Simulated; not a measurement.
# Br2O2Yb2, r2SCAN +U with spin-orbit coupling: a self-consistent calculation at fixed positions

Program: an electronic-structure code (development build), plane waves with its own PAW datasets. The cell is a known structure type with other elements put in, at an estimated volume. It was generated, and needn't be a real material.

## Input

Lengths are in Å, energies in eV and positions fractional. Keys for the starting density, mixing and convergence are left out.

```yaml
crystal:
  lattice:
    - [3.603941, 0.0, 0.0]
    - [0.0, 4.013819, 0.0]
    - [0.0, 0.0, 8.83095]
  atoms:
    - { symbol: Br, position: [0.25, 0.25, 0.16758] }
    - { symbol: Br, position: [0.75, 0.75, 0.83242] }
    - { symbol: O, position: [0.75, 0.75, 0.4679] }
    - { symbol: O, position: [0.25, 0.25, 0.5321] }
    - { symbol: Yb, position: [0.75, 0.25, 0.39341], spin: 1, spin_axis: [-0.46174, -0.78747, -0.40828] }
    - { symbol: Yb, position: [0.25, 0.75, 0.60659], spin: 1, spin_axis: [-0.46174, -0.78747, -0.40828] }
kpoints:
  mp_grid: { grid: [5, 5, 2], shift: [0.5, 0.5, 0.5] }
magnetization:
  noncollinear: true
  spin_orbit: true
scf:
  occupations: { method: fermi_dirac, width: 0.0675 }
hamiltonian:
  pseudopotentials: { kind: paw_fr }
  xc: r2scan
  hubbard:
    projectors: all-electron-ortho-atomic
    sites: [{ species: Yb, l: f, u_eff: 7.1 }]
basis:
  ecutwfc: 500
```

## Result

- Free energy: -34290.6556 eV per cell, -5715.1093 eV per atom (its zero depends on the PAW datasets)
- Energy extrapolated to zero smearing: -34290.6556 eV per cell
- Valence electrons: 74
- k-points at the start of the run: 25
- Spin: spinor wavefunctions
- Total spin moment of the cell: about (-0.8, -1.4, -0.8) μB

Electrons near each atom are the smooth valence density's integral over a sphere (radii in Å: Br 1.40, O 0.95, Yb 1.40). The spheres may overlap, only waves up to 11 Å⁻¹ are summed, and the values aren't ionic charges. The spin moments are the program's own, under a smooth weight round each atom that overlaps its neighbours', so an atom can show some of a neighbour's spin and they needn't add up to the total.

| Atom | Electrons | Spin moment (x, y, z), μB |
|---|---|---|
| Br 1 | 6.20 | 0.00, 0.00, 0.00 |
| Br 2 | 6.20 | 0.00, 0.00, 0.00 |
| O 3 | 5.88 | -0.03, -0.04, -0.02 |
| O 4 | 5.88 | -0.03, -0.04, -0.02 |
| Yb 5 | 22.30 | -0.41, -0.70, -0.36 |
| Yb 6 | 22.30 | -0.41, -0.70, -0.36 |

Eigenvalues of the Hubbard occupation matrices (spin and orbital together):

- Yb 5 4f: 0.02 1.00 1.00 1.00 1.00 1.00 1.00 1.00 1.00 1.00 1.00 1.00 1.00 1.00
- Yb 6 4f: 0.02 1.00 1.00 1.00 1.00 1.00 1.00 1.00 1.00 1.00 1.00 1.00 1.00 1.00

Long-wave Fourier components of the smooth valence density, as the integral over the cell of the density times exp(-iG·r), in electrons:

| h k l | d, Å | Re | Im |
|---|---|---|---|
| 0 0 1 | 8.831 | -40.5 | 0.00 |
| 0 0 2 | 4.415 | 14.0 | 0.00 |
| 0 1 1 | 3.654 | -27.2 | 0.00 |
| 0 1 -1 | 3.654 | 27.2 | 0.00 |
| 1 0 1 | 3.337 | 17.3 | 0.00 |
| 1 0 -1 | 3.337 | -17.3 | 0.00 |
| 0 1 2 | 2.970 | 23.2 | 0.00 |
| 0 1 -2 | 2.970 | -23.2 | 0.00 |
| 0 0 3 | 2.944 | 0.56 | 0.00 |
| 1 0 2 | 2.792 | -38.0 | 0.00 |
| 1 0 -2 | 2.792 | 38.0 | 0.00 |
| 1 1 0 | 2.682 | 17.3 | 0.00 |
| 1 -1 0 | 2.682 | -17.3 | 0.00 |
| 1 1 1 | 2.566 | -16.9 | 0.00 |

This state isn't known to be the ground state.
